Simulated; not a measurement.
# MnBr2O2H4, PBE: a self-consistent calculation at fixed positions

Program: an electronic-structure code (development build), plane waves with its own PAW datasets. The cell is a known structure type with other elements put in, then strained and with its atoms displaced. It was generated, and needn't be a real material.

## Input

Lengths are in Å, energies in eV and positions fractional. Keys for the starting density, mixing and convergence are left out.

```yaml
crystal:
  lattice:
    - [3.831672, 4.557348, -0.029312]
    - [3.870076, -4.589682, 0.002533]
    - [0.591563, 0.010776, -3.771851]
  atoms:
    - { symbol: Mn, position: [0.006024, 0.004707, 0.001318] }
    - { symbol: Br, position: [0.239922, 0.240224, 0.436128] }
    - { symbol: Br, position: [0.75693, 0.754344, 0.550835] }
    - { symbol: O, position: [0.241931, 0.752356, 0.013893] }
    - { symbol: O, position: [0.75609, 0.243619, 0.995659] }
    - { symbol: H, position: [0.411169, 0.787213, 0.901431] }
    - { symbol: H, position: [0.219192, 0.585268, 0.109032] }
    - { symbol: H, position: [0.596417, 0.212187, 0.097075] }
    - { symbol: H, position: [0.778386, 0.404078, 0.919277] }
kpoints:
  mp_grid: { grid: [3, 3, 5], shift: [0.5, 0.5, 0.0] }
magnetization:
  spin_polarized: false
scf:
  occupations: { method: fermi_dirac }
  lower_state_search: "off"
hamiltonian:
  pseudopotentials: { kind: paw }
  xc: pbe
basis:
  ecutwfc: 420
```

## Result

- Free energy: -10664.1451 eV per cell, -1184.9050 eV per atom (its zero depends on the PAW datasets)
- Energy extrapolated to zero smearing: -10664.0216 eV per cell
- Valence electrons: 45
- k-points at the start of the run: 23
- Spin: not polarised

Electrons near each atom are the smooth valence density's integral over a sphere (radii in Å: Mn 1.40, Br 1.40, O 0.95, H 0.66). The spheres may overlap, only waves up to 11 Å⁻¹ are summed, and the values aren't ionic charges.

| Atom | Electrons |
|---|---|
| Mn 1 | 14.04 |
| Br 2 | 6.08 |
| Br 3 | 6.06 |
| O 4 | 5.89 |
| O 5 | 6.00 |
| H 6 | 0.90 |
| H 7 | 0.93 |
| H 8 | 1.05 |
| H 9 | 1.06 |

Long-wave Fourier components of the smooth valence density, as its integral over the cell times exp(-iG·r), in electrons:

| h k l | d, Å | Re | Im |
|---|---|---|---|
| 0 1 0 | 5.875 | 13.2 | -0.41 |
| 1 0 0 | 5.821 | 13.4 | -0.45 |
| 1 -1 0 | 4.573 | 9.34 | -0.05 |
| 1 1 0 | 3.802 | 14.6 | -0.81 |
| 0 0 1 | 3.770 | 16.0 | -0.79 |
| 1 0 1 | 3.363 | 7.26 | -0.60 |
| 0 1 1 | 3.358 | 8.25 | -0.60 |
| 0 1 -1 | 3.015 | 11.7 | -0.41 |
| 1 0 -1 | 2.997 | 12.7 | -0.24 |
| 0 2 0 | 2.937 | -4.70 | -1.01 |
| 1 -1 1 | 2.919 | -4.70 | 0.01 |
| 1 1 1 | 2.918 | 25.2 | -0.60 |
| 2 0 0 | 2.910 | -4.63 | -1.03 |
| 1 -1 -1 | 2.899 | -4.63 | -0.01 |

This state isn't known to be the ground state.
